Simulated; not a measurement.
# Al4H8, PBE: a self-consistent calculation at fixed positions

Program: an electronic-structure code (development build), plane waves with its own PAW datasets. The cell is a known structure type with other elements put in, then strained and with its atoms displaced. It was generated, and needn't be a real material.

## Input

Lengths are in Å, energies in eV and positions fractional. Keys for the starting density, mixing and convergence are left out.

```yaml
crystal:
  lattice:
    - [3.504655, -0.001403, -0.006646]
    - [-0.002479, 6.210511, 0.000596]
    - [-1.759937, 0.001129, 4.388]
  atoms:
    - { symbol: Al, position: [0.345327, 0.346626, 0.216992] }
    - { symbol: Al, position: [0.646141, 0.83695, 0.300613] }
    - { symbol: Al, position: [0.638739, 0.6569, 0.789359] }
    - { symbol: Al, position: [0.364041, 0.165475, 0.688707] }
    - { symbol: H, position: [0.202882, 0.036254, 0.039785] }
    - { symbol: H, position: [0.815119, 0.536333, 0.481652] }
    - { symbol: H, position: [0.796583, 0.969022, 0.957203] }
    - { symbol: H, position: [0.215843, 0.466166, 0.534622] }
    - { symbol: H, position: [0.231144, 0.639311, 0.028927] }
    - { symbol: H, position: [0.733681, 0.129075, 0.464234] }
    - { symbol: H, position: [0.694404, 0.357361, 0.972311] }
    - { symbol: H, position: [0.280539, 0.860266, 0.51998] }
kpoints:
  mp_grid: { grid: [6, 3, 4], shift: [0.0, 0.0, 0.0] }
magnetization:
  spin_polarized: false
scf:
  occupations: { method: fermi_dirac }
  lower_state_search: "off"
hamiltonian:
  pseudopotentials: { kind: paw }
  xc: pbe
basis:
  ecutwfc: 420
```

## Result

- Free energy: -2271.7600 eV per cell, -189.3133 eV per atom (its zero depends on the PAW datasets)
- Energy extrapolated to zero smearing: -2271.7162 eV per cell
- Valence electrons: 20
- k-points at the start of the run: 38
- Spin: not polarised

Electrons near each atom are the smooth valence density's integral over a sphere (radii in Å: Al 1.40, H 0.66). The spheres may overlap, only waves up to 11 Å⁻¹ are summed, and the values aren't ionic charges.

| Atom | Electrons |
|---|---|
| Al 1 | 2.21 |
| Al 2 | 2.19 |
| Al 3 | 2.23 |
| Al 4 | 2.21 |
| H 5 | 0.63 |
| H 6 | 0.64 |
| H 7 | 0.63 |
| H 8 | 0.67 |
| H 9 | 0.66 |
| H 10 | 0.67 |
| H 11 | 0.67 |
| H 12 | 0.67 |

Long-wave Fourier components of the smooth valence density, as its integral over the cell times exp(-iG·r), in electrons:

| h k l | d, Å | Re | Im |
|---|---|---|---|
| 0 1 0 | 6.210 | -0.12 | 0.03 |
| 0 0 1 | 4.385 | -0.36 | -0.04 |
| 0 1 1 | 3.582 | 0.41 | -0.10 |
| 0 1 -1 | 3.582 | 0.49 | 0.14 |
| 1 0 -1 | 3.258 | 0.35 | 0.18 |
| 1 0 0 | 3.250 | -1.23 | -0.08 |
| 0 2 0 | 3.105 | 1.09 | -0.09 |
| 1 -1 -1 | 2.886 | 0.55 | -0.29 |
| 1 1 -1 | 2.885 | 0.81 | 0.14 |
| 1 -1 0 | 2.881 | -0.28 | -0.06 |
| 1 1 0 | 2.879 | 0.20 | 0.36 |
| 0 2 1 | 2.534 | -0.26 | 0.04 |
| 0 2 -1 | 2.534 | 0.14 | -0.09 |
| 1 -2 -1 | 2.249 | 2.95 | 0.05 |

This state isn't known to be the ground state.
